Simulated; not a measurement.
# V2Bi2, HSE06: a self-consistent calculation at fixed positions

Program: an electronic-structure code (development build), plane waves with its own PAW datasets. The cell is a known structure type with other elements put in, at an estimated volume. It was generated, and needn't be a real material.

## Input

Lengths are in Å, energies in eV and positions fractional. Keys for the starting density, mixing and convergence are left out.

```yaml
crystal:
  lattice:
    - [1.94643695, 3.37132597, 0.0]
    - [-1.94643695, 3.37132597, 0.0]
    - [0.0, 0.0, 6.04965704]
  atoms:
    - { symbol: V, position: [0.0, 0.0, 0.0], spin: 2.0 }
    - { symbol: V, position: [0.0, 0.0, 0.5], spin: -2.0 }
    - { symbol: Bi, position: [0.33333, 0.33334, 0.25] }
    - { symbol: Bi, position: [0.66666, 0.66667, 0.75] }
kpoints:
  mp_grid: { grid: [3, 3, 2], shift: [0, 0, 0] }
magnetization:
  spin_polarized: true
scf:
  occupations: { method: methfessel_paxton, width: 0.0341 }
hamiltonian:
  pseudopotentials: { kind: paw }
  xc: hse06
basis:
  ecutwfc: 420
```

## Result

The hybrid ran on the mesh above. Its free energy and density were then corrected to a 5×5×3 mesh, by adding the change that a PBE run showed between the two meshes.

- Free energy: -30622.2483 eV per cell, -7655.5621 eV per atom (its zero depends on the PAW datasets)
- Valence electrons: 56
- Spin: collinear
- Total spin moment of the cell: about 0.0 μB

Electrons near each atom are the smooth valence density's integral over a sphere (radii in Å: V 1.40, Bi 1.40). The spheres may overlap, only waves up to 11 Å⁻¹ are summed, and the values aren't ionic charges. The spin moments are the program's own, from other spheres that don't overlap.

| Atom | Electrons | Spin moment, μB |
|---|---|---|
| V 1 | 12.25 | 2.05 |
| V 2 | 12.25 | -2.05 |
| Bi 3 | 13.24 | 0.00 |
| Bi 4 | 13.24 | 0.00 |

Long-wave Fourier components of the smooth valence density, as its integral over the cell times exp(-iG·r), in electrons:

| h k l | d, Å | Re | Im |
|---|---|---|---|
| 1 1 0 | 3.371 | 9.09 | 0.00 |
| 0 1 0 | 3.371 | 9.18 | 0.00 |
| 1 0 0 | 3.371 | 9.18 | 0.00 |
| 0 0 2 | 3.025 | 0.70 | 0.00 |
| 0 1 1 | 2.945 | -13.4 | 0.00 |
| 0 1 -1 | 2.945 | 13.4 | 0.00 |
| 1 0 1 | 2.945 | -13.4 | 0.00 |
| 1 0 -1 | 2.945 | 13.4 | 0.00 |
| 1 1 1 | 2.945 | 13.4 | 0.00 |
| 1 1 -1 | 2.945 | -13.4 | 0.00 |
| 0 1 2 | 2.251 | 18.3 | 0.00 |
| 0 1 -2 | 2.251 | 18.3 | 0.00 |
| 1 0 2 | 2.251 | 18.3 | 0.00 |
| 1 0 -2 | 2.251 | 18.3 | 0.00 |

This state isn't known to be the ground state.
